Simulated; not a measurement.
# Te2Au2Na2F, PBE: a self-consistent calculation at fixed positions

Program: an electronic-structure code (development build), plane waves with its own PAW datasets. The cell is a crystal's, with a point defect. It was generated, and needn't be a real material.

## Input

Lengths are in Å, energies in eV and positions fractional. Keys for the starting density, mixing and convergence are left out.

```yaml
crystal:
  lattice:
    - [4.690537, 0.080825, -0.083767]
    - [-2.275272, 4.009601, 0.061591]
    - [-0.155594, 0.042268, 8.682194]
  atoms:
    - { symbol: Te, position: [0.351255, 0.692846, 0.733856] }
    - { symbol: Te, position: [0.719142, 0.402628, 0.233673] }
    - { symbol: Au, position: [0.313447, 0.684707, 0.221351] }
    - { symbol: Au, position: [0.681774, 0.3684, 0.786551] }
    - { symbol: Na, position: [0.980077, 0.988708, 0.004353] }
    - { symbol: Na, position: [0.00098, 0.962425, 0.475431] }
    - { symbol: F, position: [0.54707, 0.989253, 0.025796] }
kpoints:
  mp_grid: { grid: [5, 5, 2], shift: [0.0, 0.5, 0.5] }
magnetization:
  spin_polarized: false
scf:
  occupations: { method: fermi_dirac }
  lower_state_search: "off"
hamiltonian:
  pseudopotentials: { kind: paw }
  xc: pbe
basis:
  ecutwfc: 420
```

## Result

- Free energy: -44040.9009 eV per cell, -6291.5573 eV per atom (its zero depends on the PAW datasets)
- Energy extrapolated to zero smearing: -44040.8525 eV per cell
- Valence electrons: 95
- k-points at the start of the run: 25
- Spin: not polarised

Electrons near each atom are the smooth valence density's integral over a sphere (radii in Å: Te 1.40, Au 1.40, Na 1.40, F 0.96). The spheres may overlap, only waves up to 11 Å⁻¹ are summed, and the values aren't ionic charges.

| Atom | Electrons |
|---|---|
| Te 1 | 14.10 |
| Te 2 | 14.22 |
| Au 3 | 17.98 |
| Au 4 | 17.82 |
| Na 5 | 8.41 |
| Na 6 | 8.17 |
| F 7 | 6.72 |

Long-wave Fourier components of the smooth valence density, as its integral over the cell times exp(-iG·r), in electrons:

| h k l | d, Å | Re | Im |
|---|---|---|---|
| 0 0 1 | 8.678 | 14.1 | -2.80 |
| 0 0 2 | 4.339 | -30.3 | -3.57 |
| 1 0 0 | 4.118 | -12.1 | 4.59 |
| 0 1 0 | 4.048 | -8.64 | 9.54 |
| 1 -1 0 | 3.996 | -17.7 | -2.92 |
| 1 0 -1 | 3.759 | -2.61 | 10.5 |
| 0 1 1 | 3.684 | 8.54 | -3.21 |
| 1 0 1 | 3.683 | -12.0 | 0.13 |
| 1 -1 -1 | 3.680 | -10.8 | -1.12 |
| 0 1 -1 | 3.654 | -3.33 | -1.72 |
| 1 -1 1 | 3.581 | -4.85 | 3.33 |
| 1 0 -2 | 3.027 | 31.5 | -2.95 |
| 1 -1 -2 | 2.994 | 19.5 | -2.65 |
| 0 1 2 | 2.976 | 47.8 | -3.00 |

This state isn't known to be the ground state.
